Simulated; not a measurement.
# S8K2Bi4Cu2, r2SCAN: a self-consistent calculation at fixed positions

Program: an electronic-structure code (development build), plane waves with its own PAW datasets. The cell is a slab in vacuum. It was generated, and needn't be a real material.

## Input

Lengths are in Å, energies in eV and positions fractional. Keys for the starting density, mixing and convergence are left out.

```yaml
crystal:
  lattice:
    - [15.769136, 0.0, 0.0]
    - [-0.580158, 3.996615, 0.0]
    - [0.0, 0.0, 22.49419918]
  atoms:
    - { symbol: S, position: [0.830132, 0.409094, 0.6221248] }
    - { symbol: S, position: [0.229942, 0.078367, 0.47945505] }
    - { symbol: K, position: [0.176156, 0.566168, 0.60555155] }
    - { symbol: K, position: [0.659336, 0.825872, 0.57423704] }
    - { symbol: S, position: [0.826868, 0.86939, 0.4463765] }
    - { symbol: S, position: [0.429383, 0.697864, 0.57949824] }
    - { symbol: S, position: [0.399793, 0.664655, 0.41940009] }
    - { symbol: S, position: [0.99535, 0.941695, 0.55757295] }
    - { symbol: Bi, position: [0.918573, 0.450497, 0.49611233] }
    - { symbol: Bi, position: [0.418415, 0.14407, 0.50124564] }
    - { symbol: Bi, position: [0.727746, 0.313994, 0.3778752] }
    - { symbol: Bi, position: [0.248634, 0.56405, 0.40092502] }
    - { symbol: S, position: [0.049121, 0.461451, 0.43027839] }
    - { symbol: S, position: [0.55459, 0.270026, 0.47821621] }
    - { symbol: Cu, position: [0.571592, 0.755241, 0.41912019] }
    - { symbol: Cu, position: [0.092005, 0.006063, 0.45598198] }
kpoints:
  mp_grid: { grid: [2, 5, 1], shift: [0.5, 0.5, 0.0] }
magnetization:
  spin_polarized: false
scf:
  occupations: { method: fermi_dirac }
  lower_state_search: "off"
hamiltonian:
  pseudopotentials: { kind: paw }
  xc: r2scan
efield:
  axis: 3
  dipole_correction: true
  amplitude: 0.253
basis:
  ecutwfc: 500
```

## Result

- Free energy: -73238.4763 eV per cell, -4577.4048 eV per atom (its zero depends on the PAW datasets)
- Energy extrapolated to zero smearing: -73238.3096 eV per cell
- Valence electrons: 164
- k-points at the start of the run: 5
- Spin: not polarised

Electrons near each atom are the smooth valence density's integral over a sphere (radii in Å: S 1.32, K 1.40, Bi 1.40, Cu 1.40). The spheres may overlap, only waves up to 11 Å⁻¹ are summed, and the values aren't ionic charges.

| Atom | Electrons |
|---|---|
| S 1 | 4.92 |
| S 2 | 5.37 |
| K 3 | 7.77 |
| K 4 | 7.80 |
| S 5 | 5.22 |
| S 6 | 5.24 |
| S 7 | 5.44 |
| S 8 | 5.21 |
| Bi 9 | 12.72 |
| Bi 10 | 13.01 |
| Bi 11 | 12.59 |
| Bi 12 | 12.77 |
| S 13 | 5.51 |
| S 14 | 5.60 |
| Cu 15 | 18.21 |
| Cu 16 | 18.86 |

Long-wave Fourier components of the smooth valence density, as its integral over the cell times exp(-iG·r), in electrons:

| h k l | d, Å | Re | Im |
|---|---|---|---|
| 0 0 1 | 22.494 | -145 | -24.0 |
| 1 0 0 | 15.606 | -1.70 | -3.51 |
| 1 0 1 | 12.822 | 1.15 | 11.8 |
| 1 0 -1 | 12.822 | -0.14 | -0.73 |
| 0 0 2 | 11.247 | 95.7 | 40.1 |
| 1 0 2 | 9.124 | 3.62 | -18.1 |
| 1 0 -2 | 9.124 | 1.92 | -1.11 |
| 2 0 0 | 7.803 | 6.40 | -14.3 |
| 0 0 3 | 7.498 | -38.4 | -44.5 |
| 2 0 1 | 7.372 | -21.9 | 15.9 |
| 2 0 -1 | 7.372 | -1.19 | 6.91 |
| 1 0 3 | 6.758 | -12.1 | 16.8 |
| 1 0 -3 | 6.758 | -2.33 | 6.70 |
| 2 0 2 | 6.411 | 40.3 | -8.11 |

This state isn't known to be the ground state.
